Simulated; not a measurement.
# Ce3N3, r2SCAN: a self-consistent calculation at fixed positions

Program: an electronic-structure code (development build), plane waves with its own PAW datasets. The cell is a known structure type with other elements put in, at an estimated volume. It was generated, and needn't be a real material. It carries a charge of +1 e.

## Input

Lengths are in Å, energies in eV and positions fractional. Keys for the starting density, mixing and convergence are left out.

```yaml
crystal:
  lattice:
    - [3.00054991, 5.19710304, 0.0]
    - [-3.00054991, 5.19710304, 0.0]
    - [0.0, 0.0, 3.36570913]
  atoms:
    - { symbol: Ce, position: [0.0, 0.0, 0.0], spin: 1.0 }
    - { symbol: "N", position: [0.5, 0.5, 0.0], spin: 0.0 }
    - { symbol: "N", position: [0.5, 0.0, 0.0], spin: 0.0 }
    - { symbol: "N", position: [0.0, 0.5, 0.0], spin: 0.0 }
    - { symbol: Ce, position: [0.3333, 0.3334, 0.5], spin: 1.0 }
    - { symbol: Ce, position: [0.6666, 0.6667, 0.5], spin: 1.0 }
kpoints:
  mp_grid: { grid: [4, 4, 5], shift: [0.0, 0.0, 0.5] }
magnetization:
  spin_polarized: true
scf:
  occupations: { method: fermi_dirac, width: 0.0272 }
hamiltonian:
  pseudopotentials: { kind: paw }
  xc: r2scan
total_charge: 1
basis:
  ecutwfc: 500
```

## Result

- Free energy: -20945.0208 eV per cell, -3490.8368 eV per atom (its zero depends on the PAW datasets)
- Energy extrapolated to zero smearing: -20945.0145 eV per cell
- Valence electrons: 50
- k-points at the start of the run: 42 (the crystal's symmetry wasn't imposed)
- Spin: collinear
- Total spin moment of the cell: about 2.0 μB

Electrons near each atom are the smooth valence density's integral over a sphere (radii in Å: Ce 1.40, N 1.02). The spheres may overlap, only waves up to 11 Å⁻¹ are summed, and the values aren't ionic charges. The spin moments are the program's own, from other spheres that don't overlap.

| Atom | Electrons | Spin moment, μB |
|---|---|---|
| Ce 1 | 9.17 | 1.29 |
| N 2 | 4.77 | -0.04 |
| N 3 | 4.76 | -0.05 |
| N 4 | 4.76 | -0.05 |
| Ce 5 | 9.40 | 0.07 |
| Ce 6 | 9.40 | 0.07 |

Long-wave Fourier components of the smooth valence density, as the integral over the cell of the density times exp(-iG·r), in electrons:

| h k l | d, Å | Re | Im |
|---|---|---|---|
| 0 1 0 | 5.197 | -4.70 | 0.00 |
| 1 0 0 | 5.197 | -4.70 | 0.00 |
| 1 1 0 | 5.197 | -4.70 | 0.00 |
| 0 0 1 | 3.366 | 6.17 | 0.00 |
| 1 -1 0 | 3.001 | 10.2 | 0.01 |
| 1 2 0 | 3.001 | 10.2 | 0.00 |
| 2 1 0 | 3.001 | 10.2 | 0.00 |
| 0 1 1 | 2.825 | 4.83 | 0.00 |
| 0 1 -1 | 2.825 | 4.83 | 0.00 |
| 1 0 1 | 2.825 | 4.83 | 0.00 |
| 1 0 -1 | 2.825 | 4.83 | 0.00 |
| 1 1 1 | 2.825 | 4.83 | 0.00 |
| 1 1 -1 | 2.825 | 4.83 | 0.00 |
| 0 2 0 | 2.599 | 9.30 | 0.00 |

This state isn't known to be the ground state. An open f shell has many self-consistent states, and a run often ends in a higher one.
